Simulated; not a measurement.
# CoO3Er2, PBE +U with spin-orbit coupling: a self-consistent calculation at fixed positions

Program: an electronic-structure code (development build), plane waves with its own PAW datasets. The cell is a known structure type with other elements put in, then strained and with its atoms displaced. It was generated, and needn't be a real material.

## Input

Lengths are in Å, energies in eV and positions fractional. Keys for the starting density, mixing and convergence are left out.

```yaml
crystal:
  lattice:
    - [2.48119, 2.307926, -0.035823]
    - [2.468066, -2.294009, -0.008825]
    - [1.671157, 0.067998, -11.035154]
  atoms:
    - { symbol: Co, position: [0.711588, 0.717019, 0.508639] }
    - { symbol: O, position: [0.211403, 0.216668, 0.495639] }
    - { symbol: O, position: [0.816459, 0.894075, 0.330025] }
    - { symbol: Er, position: [0.336386, 0.262482, 0.281988] }
    - { symbol: Er, position: [0.125523, 0.28548, 0.732244] }
    - { symbol: O, position: [0.704364, 0.757006, 0.653911] }
kpoints:
  mp_grid: { grid: [5, 5, 2], shift: [0.0, 0.0, 0.0] }
magnetization:
  noncollinear: true
  spin_orbit: true
scf:
  occupations: { method: fermi_dirac }
hamiltonian:
  pseudopotentials: { kind: paw_fr }
  xc: pbe
  hubbard:
    projectors: all-electron-ortho-atomic
    sites: [{ species: Co, l: d, u_eff: 5.46 }]
basis:
  ecutwfc: 420
```

## Result

- Free energy: -31028.2665 eV per cell, -5171.3778 eV per atom (its zero depends on the PAW datasets)
- Energy extrapolated to zero smearing: -31027.7815 eV per cell
- Valence electrons: 79
- k-points at the start of the run: 26
- Spin: spinor wavefunctions, with every site's spin moment under 0.01 μB

Electrons near each atom are the smooth valence density's integral over a sphere (radii in Å: Co 1.39, O 0.95, Er 1.40). The spheres may overlap, only waves up to 11 Å⁻¹ are summed, and the values aren't ionic charges.

| Atom | Electrons |
|---|---|
| Co 1 | 17.20 |
| O 2 | 5.51 |
| O 3 | 5.72 |
| Er 4 | 20.18 |
| Er 5 | 19.98 |
| O 6 | 5.81 |

Eigenvalues of the Hubbard occupation matrices (spin and orbital together):

- Co 1 3d: 0.19 0.19 0.62 0.62 0.97 0.97 0.98 0.98 0.99 0.99

Long-wave Fourier components of the smooth valence density, as its integral over the cell times exp(-iG·r), in electrons:

| h k l | d, Å | Re | Im |
|---|---|---|---|
| 0 0 1 | 11.019 | -35.2 | 0.71 |
| 0 0 2 | 5.510 | -19.9 | 1.41 |
| 0 0 3 | 3.673 | 6.25 | 1.39 |
| 1 0 0 | 3.357 | 1.53 | -7.14 |
| 0 1 0 | 3.344 | -2.36 | -14.6 |
| 1 0 1 | 3.321 | -0.62 | 6.65 |
| 0 1 1 | 3.293 | -1.91 | -13.0 |
| 0 1 -1 | 3.114 | 2.66 | -1.92 |
| 1 0 -1 | 3.111 | 4.83 | -23.7 |
| 1 0 2 | 3.029 | -0.82 | 23.5 |
| 0 1 2 | 2.995 | 6.53 | 35.3 |
| 0 0 4 | 2.755 | 33.2 | -7.11 |
| 0 1 -2 | 2.739 | -5.13 | 27.0 |
| 1 0 -2 | 2.728 | -9.70 | 26.1 |

A later search on this cell and these settings reached a state 582 meV per atom lower, so the state above isn't the ground state. An open f shell has many self-consistent states, and a run often ends in a higher one.
